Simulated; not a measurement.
# Bi3S8P2, a composed functional: a self-consistent calculation at fixed positions

Program: an electronic-structure code (development build), plane waves with its own PAW datasets. The cell is a known structure type with other elements put in, at an estimated volume. It was generated, and needn't be a real material.

## Input

Lengths are in Å, energies in eV and positions fractional. Keys for the starting density, mixing and convergence are left out.

```yaml
crystal:
  lattice:
    - [7.380292, 0.0, 0.0]
    - [-3.690146, 6.391521, 0.0]
    - [0.0, 0.0, 7.81538]
  atoms:
    - { symbol: Bi, position: [0.5, 0.0, 0.0] }
    - { symbol: Bi, position: [0.0, 0.5, 0.0] }
    - { symbol: Bi, position: [0.5, 0.5, 0.0] }
    - { symbol: S, position: [0.174, 0.826, 0.177] }
    - { symbol: S, position: [0.174, 0.348, 0.177] }
    - { symbol: S, position: [0.652, 0.826, 0.177] }
    - { symbol: S, position: [0.826, 0.174, 0.823] }
    - { symbol: S, position: [0.348, 0.174, 0.823] }
    - { symbol: S, position: [0.826, 0.652, 0.823] }
    - { symbol: P, position: [0.3333, 0.6667, 0.3] }
    - { symbol: P, position: [0.6667, 0.3333, 0.7] }
    - { symbol: S, position: [0.3333, 0.6667, 0.58] }
    - { symbol: S, position: [0.6667, 0.3333, 0.42] }
kpoints:
  mp_grid: { grid: [3, 3, 3], shift: [0.0, 0.0, 0.0] }
magnetization:
  spin_polarized: false
scf:
  occupations: { method: gaussian, width: 0.0126 }
  lower_state_search: "off"
hamiltonian:
  pseudopotentials: { kind: paw }
  xc: { exchange: r2scan, correlation: pbe }
basis:
  ecutwfc: 500
```

## Result

- Free energy: -45988.4326 eV per cell, -3537.5717 eV per atom (its zero depends on the PAW datasets)
- Energy extrapolated to zero smearing: -45988.4322 eV per cell
- Valence electrons: 103
- k-points at the start of the run: 10
- Spin: not polarised

Electrons near each atom are the smooth valence density's integral over a sphere (radii in Å: Bi 1.40, S 1.32, P 1.39). The spheres may overlap, only waves up to 11 Å⁻¹ are summed, and the values aren't ionic charges.

| Atom | Electrons |
|---|---|
| Bi 1 | 12.97 |
| Bi 2 | 12.97 |
| Bi 3 | 12.97 |
| S 4 | 5.48 |
| S 5 | 5.48 |
| S 6 | 5.48 |
| S 7 | 5.48 |
| S 8 | 5.48 |
| S 9 | 5.48 |
| P 10 | 4.73 |
| P 11 | 4.73 |
| S 12 | 5.16 |
| S 13 | 5.16 |

Long-wave Fourier components of the smooth valence density, as its integral over the cell times exp(-iG·r), in electrons:

| h k l | d, Å | Re | Im |
|---|---|---|---|
| 0 0 1 | 7.815 | 41.7 | 0.00 |
| 0 1 0 | 6.391 | -18.1 | 0.00 |
| 1 0 0 | 6.391 | -18.1 | 0.00 |
| 1 -1 0 | 6.391 | -18.1 | 0.00 |
| 0 1 1 | 4.948 | 3.86 | 0.00 |
| 0 1 -1 | 4.948 | -14.3 | 0.00 |
| 1 0 1 | 4.948 | -14.3 | 0.00 |
| 1 0 -1 | 4.948 | 3.86 | 0.00 |
| 1 -1 1 | 4.948 | 3.87 | 0.00 |
| 1 -1 -1 | 4.948 | -14.3 | 0.00 |
| 0 0 2 | 3.908 | 16.6 | 0.00 |
| 1 1 0 | 3.690 | -4.90 | 0.00 |
| 1 -2 0 | 3.690 | -4.90 | 0.00 |
| 2 -1 0 | 3.690 | -4.90 | 0.00 |

This state isn't known to be the ground state.
